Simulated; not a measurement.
# RhLu, r2SCAN: a self-consistent calculation at fixed positions

Program: an electronic-structure code (development build), plane waves with its own PAW datasets. The cell matches entry 1523660 of the Crystallography Open Database, at 0.974 times its volume per atom.

## Input

Lengths are in Å, energies in eV and positions fractional. Keys for the starting density, mixing and convergence are left out.

```yaml
crystal:
  lattice:
    - [3.30459095, 0.0, 0.0]
    - [0.0, 3.30459095, 0.0]
    - [0.0, 0.0, 3.30459095]
  atoms:
    - { symbol: Rh, position: [0.5, 0.5, 0.5] }
    - { symbol: Lu, position: [0.0, 0.0, 0.0] }
kpoints:
  mp_grid: { grid: [5, 5, 5], shift: [0.0, 0.0, 0.0] }
magnetization:
  spin_polarized: false
scf:
  occupations: { method: fermi_dirac }
  lower_state_search: "off"
hamiltonian:
  pseudopotentials: { kind: paw }
  xc: r2scan
basis:
  ecutwfc: 500
```

## Result

- Free energy: -21161.1573 eV per cell, -10580.5786 eV per atom (its zero depends on the PAW datasets)
- Energy extrapolated to zero smearing: -21161.1561 eV per cell
- Valence electrons: 42
- k-points at the start of the run: 10
- Spin: not polarised

Electrons near each atom are the smooth valence density's integral over a sphere (radii in Å: Rh 1.40, Lu 1.40). The spheres may overlap, only waves up to 11 Å⁻¹ are summed, and the values aren't ionic charges.

| Atom | Electrons |
|---|---|
| Rh 1 | 16.36 |
| Lu 2 | 23.06 |

Long-wave Fourier components of the smooth valence density, as its integral over the cell times exp(-iG·r), in electrons:

| h k l | d, Å | Re | Im |
|---|---|---|---|
| 0 0 1 | 3.305 | 6.52 | 0.00 |
| 0 1 0 | 3.305 | 6.52 | 0.00 |
| 1 0 0 | 3.305 | 6.52 | 0.00 |
| 0 1 1 | 2.337 | 22.7 | 0.00 |
| 0 1 -1 | 2.337 | 22.7 | 0.00 |
| 1 0 1 | 2.337 | 22.7 | 0.00 |
| 1 0 -1 | 2.337 | 22.7 | 0.00 |
| 1 1 0 | 2.337 | 22.7 | 0.00 |
| 1 -1 0 | 2.337 | 22.7 | 0.00 |
| 1 1 1 | 1.908 | 5.88 | 0.00 |
| 1 1 -1 | 1.908 | 5.88 | 0.00 |
| 1 -1 1 | 1.908 | 5.88 | 0.00 |
| 1 -1 -1 | 1.908 | 5.88 | 0.00 |
| 0 0 2 | 1.652 | 14.6 | 0.00 |

This state isn't known to be the ground state.
